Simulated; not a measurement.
# Ir4Sb12, PBE: a self-consistent calculation at fixed positions

Program: an electronic-structure code (development build), plane waves with its own PAW datasets. The cell is a slab in vacuum. It was generated, and needn't be a real material.

## Input

Lengths are in Å, energies in eV and positions fractional. Keys for the starting density, mixing and convergence are left out.

```yaml
crystal:
  lattice:
    - [8.171474, 0.0, 0.0]
    - [-2.928672, 7.932644, 0.0]
    - [0.0, 0.0, 15.902805]
  atoms:
    - { symbol: Ir, position: [0.462072, 0.051764, 0.036608] }
    - { symbol: Ir, position: [0.197496, 0.324407, 0.240292] }
    - { symbol: Ir, position: [0.693104, 0.827792, 0.239032] }
    - { symbol: Ir, position: [0.951649, 0.552107, 0.035327] }
    - { symbol: Sb, position: [0.948907, 0.747535, 0.303664] }
    - { symbol: Sb, position: [0.281958, 0.078973, 0.305614] }
    - { symbol: Sb, position: [0.422105, 0.881769, 0.17379] }
    - { symbol: Sb, position: [0.108704, 0.575378, 0.182766] }
    - { symbol: Sb, position: [0.107561, 0.88239, 0.028838] }
    - { symbol: Sb, position: [0.94336, 0.073013, 0.164461] }
    - { symbol: Sb, position: [0.79696, 0.209672, 0.035637] }
    - { symbol: Sb, position: [0.436277, 0.581389, 0.317982] }
    - { symbol: Sb, position: [0.008099, 0.33344, 0.376347] }
    - { symbol: Sb, position: [0.693416, 0.630722, 0.102987] }
    - { symbol: Sb, position: [0.367195, 0.32534, 0.099619] }
    - { symbol: Sb, position: [0.697065, 0.018703, 0.378559] }
kpoints:
  mp_grid: { grid: [3, 3, 1], shift: [0.5, 0.0, 0.0] }
magnetization:
  spin_polarized: false
scf:
  occupations: { method: fermi_dirac }
  lower_state_search: "off"
hamiltonian:
  pseudopotentials: { kind: paw }
  xc: pbe
basis:
  ecutwfc: 420
```

## Result

- Free energy: -125549.8437 eV per cell, -7846.8652 eV per atom (its zero depends on the PAW datasets)
- Energy extrapolated to zero smearing: -125549.6372 eV per cell
- Valence electrons: 248
- k-points at the start of the run: 5
- Spin: not polarised

Electrons near each atom are the smooth valence density's integral over a sphere (radii in Å: Ir 1.40, Sb 1.40). The spheres may overlap, only waves up to 11 Å⁻¹ are summed, and the values aren't ionic charges.

| Atom | Electrons |
|---|---|
| Ir 1 | 15.84 |
| Ir 2 | 16.13 |
| Ir 3 | 16.08 |
| Ir 4 | 15.86 |
| Sb 5 | 13.00 |
| Sb 6 | 12.97 |
| Sb 7 | 13.12 |
| Sb 8 | 13.10 |
| Sb 9 | 13.01 |
| Sb 10 | 13.09 |
| Sb 11 | 13.10 |
| Sb 12 | 12.99 |
| Sb 13 | 12.96 |
| Sb 14 | 13.00 |
| Sb 15 | 12.99 |
| Sb 16 | 12.93 |

Long-wave Fourier components of the smooth valence density, as the integral over the cell of the density times exp(-iG·r), in electrons:

| h k l | d, Å | Re | Im |
|---|---|---|---|
| 0 0 1 | 15.903 | 70.1 | -164 |
| 0 0 2 | 7.951 | -22.5 | -33.1 |
| 0 1 0 | 7.933 | 15.1 | 3.48 |
| 1 0 0 | 7.666 | 18.1 | -4.35 |
| 0 1 1 | 7.098 | 12.0 | -4.26 |
| 0 1 -1 | 7.098 | -6.63 | 9.41 |
| 1 0 1 | 6.905 | -7.47 | -8.52 |
| 1 0 -1 | 6.905 | 14.2 | 8.33 |
| 1 -1 0 | 6.817 | -1.28 | 15.1 |
| 1 -1 1 | 6.266 | 12.0 | -51.3 |
| 1 -1 -1 | 6.266 | -43.6 | -14.3 |
| 0 1 2 | 5.616 | 9.18 | -14.9 |
| 0 1 -2 | 5.616 | -3.04 | -23.7 |
| 1 0 2 | 5.519 | -0.17 | 25.8 |

This state isn't known to be the ground state.
